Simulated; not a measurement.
# Os3Ho3In3, PBE: a self-consistent calculation at fixed positions

Program: an electronic-structure code (development build), plane waves with its own PAW datasets. The cell is disordered. It was generated, and needn't be a real material.

## Input

Lengths are in Å, energies in eV and positions fractional. Keys for the starting density, mixing and convergence are left out.

```yaml
crystal:
  lattice:
    - [6.214811, -0.896776, 0.192166]
    - [-0.125396, 5.171378, -0.131283]
    - [0.559495, -0.936617, 6.057428]
  atoms:
    - { symbol: Os, position: [0.092056, 0.130095, 0.741388] }
    - { symbol: Os, position: [0.19113, 0.810577, 0.98373] }
    - { symbol: Ho, position: [0.54996, 0.150623, 0.79376] }
    - { symbol: Ho, position: [0.930458, 0.572608, 0.627511] }
    - { symbol: Ho, position: [0.865691, 0.987886, 0.335985] }
    - { symbol: In, position: [0.333011, 0.956271, 0.384162] }
    - { symbol: In, position: [0.383106, 0.516489, 0.582134] }
    - { symbol: In, position: [0.527354, 0.566848, 0.173274] }
    - { symbol: Os, position: [0.90701, 0.415226, 0.086974] }
kpoints:
  mp_grid: { grid: [3, 4, 3], shift: [0.5, 0.0, 0.0] }
magnetization:
  spin_polarized: false
scf:
  occupations: { method: fermi_dirac }
  lower_state_search: "off"
hamiltonian:
  pseudopotentials: { kind: paw }
  xc: pbe
basis:
  ecutwfc: 420
```

## Result

- Free energy: -84893.8951 eV per cell, -9432.6550 eV per atom (its zero depends on the PAW datasets)
- Energy extrapolated to zero smearing: -84892.9372 eV per cell
- Valence electrons: 150
- k-points at the start of the run: 19
- Spin: not polarised

Electrons near each atom are the smooth valence density's integral over a sphere (radii in Å: Os 1.40, Ho 1.40, In 1.40). The spheres may overlap, only waves up to 11 Å⁻¹ are summed, and the values aren't ionic charges.

| Atom | Electrons |
|---|---|
| Os 1 | 14.96 |
| Os 2 | 14.84 |
| Ho 3 | 19.16 |
| Ho 4 | 19.17 |
| Ho 5 | 19.17 |
| In 6 | 11.87 |
| In 7 | 11.80 |
| In 8 | 11.79 |
| Os 9 | 14.83 |

Long-wave Fourier components of the smooth valence density, as its integral over the cell times exp(-iG·r), in electrons:

| h k l | d, Å | Re | Im |
|---|---|---|---|
| 1 0 0 | 6.152 | 14.9 | -0.77 |
| 0 0 1 | 6.015 | -5.33 | 11.4 |
| 0 1 0 | 5.036 | 4.68 | -1.04 |
| 1 0 1 | 4.572 | 8.77 | -2.51 |
| 1 -1 0 | 4.210 | -11.8 | -14.3 |
| 0 1 -1 | 4.205 | -20.8 | 0.62 |
| 1 0 -1 | 4.073 | -13.3 | -1.73 |
| 1 -1 1 | 3.854 | 2.19 | -21.6 |
| 1 1 0 | 3.645 | 9.60 | -1.78 |
| 0 1 1 | 3.590 | 13.6 | -8.34 |
| 1 1 -1 | 3.185 | 19.0 | 8.49 |
| 1 -1 -1 | 3.149 | -32.1 | 6.00 |
| 2 0 0 | 3.076 | 23.2 | 21.8 |
| 1 1 1 | 3.054 | -0.91 | -27.0 |

This state isn't known to be the ground state.
